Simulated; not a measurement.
# Se4Ce2Rb2, PBE +U: a self-consistent calculation at fixed positions

Program: an electronic-structure code (development build), plane waves with its own PAW datasets. The cell matches entry 4318770 of the Crystallography Open Database, at 0.987 times its volume per atom.

## Input

Lengths are in Å, energies in eV and positions fractional. Keys for the starting density, mixing and convergence are left out.

```yaml
crystal:
  lattice:
    - [4.36780342, 2.52174369, 15.70057729]
    - [-2.18390171, 1.26087184, 7.85028865]
    - [0.0, -2.52175364, 7.85028865]
  atoms:
    - { symbol: Se, position: [0.11725, 0.2345, 0.2345] }
    - { symbol: Se, position: [0.61725, 0.2345, 0.2345] }
    - { symbol: Se, position: [0.38275, 0.7655, 0.7655] }
    - { symbol: Se, position: [0.88275, 0.7655, 0.7655] }
    - { symbol: Ce, position: [0.25, 0.5, 0.5], spin: 1.0 }
    - { symbol: Ce, position: [0.75, 0.5, 0.5], spin: -1.0 }
    - { symbol: Rb, position: [0.0, 0.0, 0.0] }
    - { symbol: Rb, position: [0.5, 0.0, 0.0] }
kpoints:
  mp_grid: { grid: [3, 5, 5], shift: [0.5, 0.5, 0.5] }
magnetization:
  spin_polarized: true
scf:
  occupations: { method: fermi_dirac }
hamiltonian:
  pseudopotentials: { kind: paw }
  xc: pbe
  hubbard:
    projectors: all-electron-ortho-atomic
    sites: [{ species: Ce, l: f, u_eff: 3.58 }]
basis:
  ecutwfc: 420
```

## Result

- Free energy: -41574.9219 eV per cell, -5196.8652 eV per atom (its zero depends on the PAW datasets)
- Energy extrapolated to zero smearing: -41574.9219 eV per cell
- Valence electrons: 106
- k-points at the start of the run: 24
- Spin: collinear
- Total spin moment of the cell: about 0.0 μB

Electrons near each atom are the smooth valence density's integral over a sphere (radii in Å: Se 1.40, Ce 1.40, Rb 1.40). The spheres may overlap, only waves up to 11 Å⁻¹ are summed, and the values aren't ionic charges. The spin moments are the program's own, from other spheres that don't overlap.

| Atom | Electrons | Spin moment, μB |
|---|---|---|
| Se 1 | 15.10 | -0.01 |
| Se 2 | 15.10 | 0.01 |
| Se 3 | 15.10 | -0.01 |
| Se 4 | 15.10 | 0.01 |
| Ce 5 | 9.23 | 0.99 |
| Ce 6 | 9.23 | -0.99 |
| Rb 7 | 7.47 | 0.00 |
| Rb 8 | 7.47 | 0.00 |

Long-wave Fourier components of the smooth valence density, as its integral over the cell times exp(-iG·r), in electrons:

| h k l | d, Å | Re | Im |
|---|---|---|---|
| 2 1 1 | 7.850 | -22.1 | 0.00 |
| 4 2 2 | 3.925 | -18.4 | 0.00 |
| 2 0 0 | 3.735 | 3.13 | 0.00 |
| 0 0 1 | 3.735 | 3.13 | 0.00 |
| 0 1 0 | 3.735 | 3.13 | 0.00 |
| 0 1 1 | 3.601 | -25.8 | 0.00 |
| 2 1 0 | 3.601 | -25.8 | 0.00 |
| 2 0 1 | 3.601 | -25.8 | 0.00 |
| 4 1 1 | 3.182 | 61.2 | 0.00 |
| 2 2 1 | 3.182 | 61.2 | 0.00 |
| 2 1 2 | 3.182 | 61.2 | 0.00 |
| 2 2 2 | 2.949 | 19.5 | 0.00 |
| 4 2 1 | 2.949 | 19.5 | 0.00 |
| 4 1 2 | 2.949 | 19.5 | 0.00 |

This state isn't known to be the ground state. An open f shell has many self-consistent states, and a run often ends in a higher one.
